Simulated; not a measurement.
# Ni9Y3, a composed functional: a self-consistent calculation at fixed positions

Program: an electronic-structure code (development build), plane waves with its own PAW datasets. The cell is strained, with displaced atoms. It was generated, and needn't be a real material.

## Input

Lengths are in Å, energies in eV and positions fractional. Keys for the starting density, mixing and convergence are left out.

```yaml
crystal:
  lattice:
    - [4.996357, -0.009837, -0.009877]
    - [-2.506697, 4.327376, -0.016791]
    - [-0.010491, -2.922713, 8.153606]
  atoms:
    - { symbol: Ni, position: [0.587647, 0.665313, 0.247688] }
    - { symbol: Ni, position: [0.574902, 0.157501, 0.238792] }
    - { symbol: Ni, position: [0.074698, 0.662248, 0.245213] }
    - { symbol: Ni, position: [0.407172, 0.330744, 0.757115] }
    - { symbol: Ni, position: [0.909042, 0.338372, 0.755807] }
    - { symbol: Ni, position: [0.419415, 0.847058, 0.754809] }
    - { symbol: Ni, position: [0.336327, 0.66367, 0.001072] }
    - { symbol: Ni, position: [0.665153, 0.331221, 0.000773] }
    - { symbol: "Y", position: [0.000382, 0.996109, 0.999281] }
    - { symbol: Ni, position: [0.494504, 0.992458, 0.504429] }
    - { symbol: "Y", position: [0.144885, 0.279992, 0.421017] }
    - { symbol: "Y", position: [0.867887, 0.7244, 0.580743] }
kpoints:
  mp_grid: { grid: [4, 5, 3], shift: [0.0, 0.5, 0.0] }
magnetization:
  spin_polarized: false
scf:
  occupations: { method: gaussian, width: 0.0342 }
  lower_state_search: "off"
hamiltonian:
  pseudopotentials: { kind: paw }
  xc: { exchange: { rpbe: 0.63, rpw86: 0.37 }, correlation: lyp }
basis:
  ecutwfc: 420
```

## Result

- Free energy: -64283.0491 eV per cell, -5356.9208 eV per atom (its zero depends on the PAW datasets)
- Energy extrapolated to zero smearing: -64283.0445 eV per cell
- Valence electrons: 195
- k-points at the start of the run: 31
- Spin: not polarised

Electrons near each atom are the smooth valence density's integral over a sphere (radii in Å: Ni 1.38, Y 1.40). The spheres may overlap, only waves up to 11 Å⁻¹ are summed, and the values aren't ionic charges.

| Atom | Electrons |
|---|---|
| Ni 1 | 17.84 |
| Ni 2 | 17.82 |
| Ni 3 | 17.83 |
| Ni 4 | 17.84 |
| Ni 5 | 17.84 |
| Ni 6 | 17.86 |
| Ni 7 | 17.79 |
| Ni 8 | 17.82 |
| Y 9 | 8.93 |
| Ni 10 | 17.83 |
| Y 11 | 8.98 |
| Y 12 | 9.00 |

Long-wave Fourier components of the smooth valence density, as its integral over the cell times exp(-iG·r), in electrons:

| h k l | d, Å | Re | Im |
|---|---|---|---|
| 0 0 1 | 8.139 | 13.8 | 0.43 |
| 1 -1 0 | 4.265 | -41.3 | -2.17 |
| 0 1 -1 | 4.263 | -42.7 | -3.15 |
| 1 0 0 | 4.246 | -41.6 | -0.41 |
| 1 -1 1 | 4.086 | -11.4 | -2.07 |
| 1 0 -1 | 4.082 | -13.0 | 1.36 |
| 0 0 2 | 4.069 | -31.1 | -1.34 |
| 0 1 0 | 4.062 | -9.69 | 0.30 |
| 0 1 -2 | 3.544 | 7.36 | 2.61 |
| 1 -1 -1 | 3.531 | 7.66 | 1.13 |
| 1 0 1 | 3.511 | 7.98 | 0.65 |
| 1 0 -2 | 3.249 | -3.35 | -2.16 |
| 1 -1 2 | 3.244 | -2.38 | 4.91 |
| 0 1 1 | 3.220 | -1.22 | -0.52 |

This state isn't known to be the ground state.
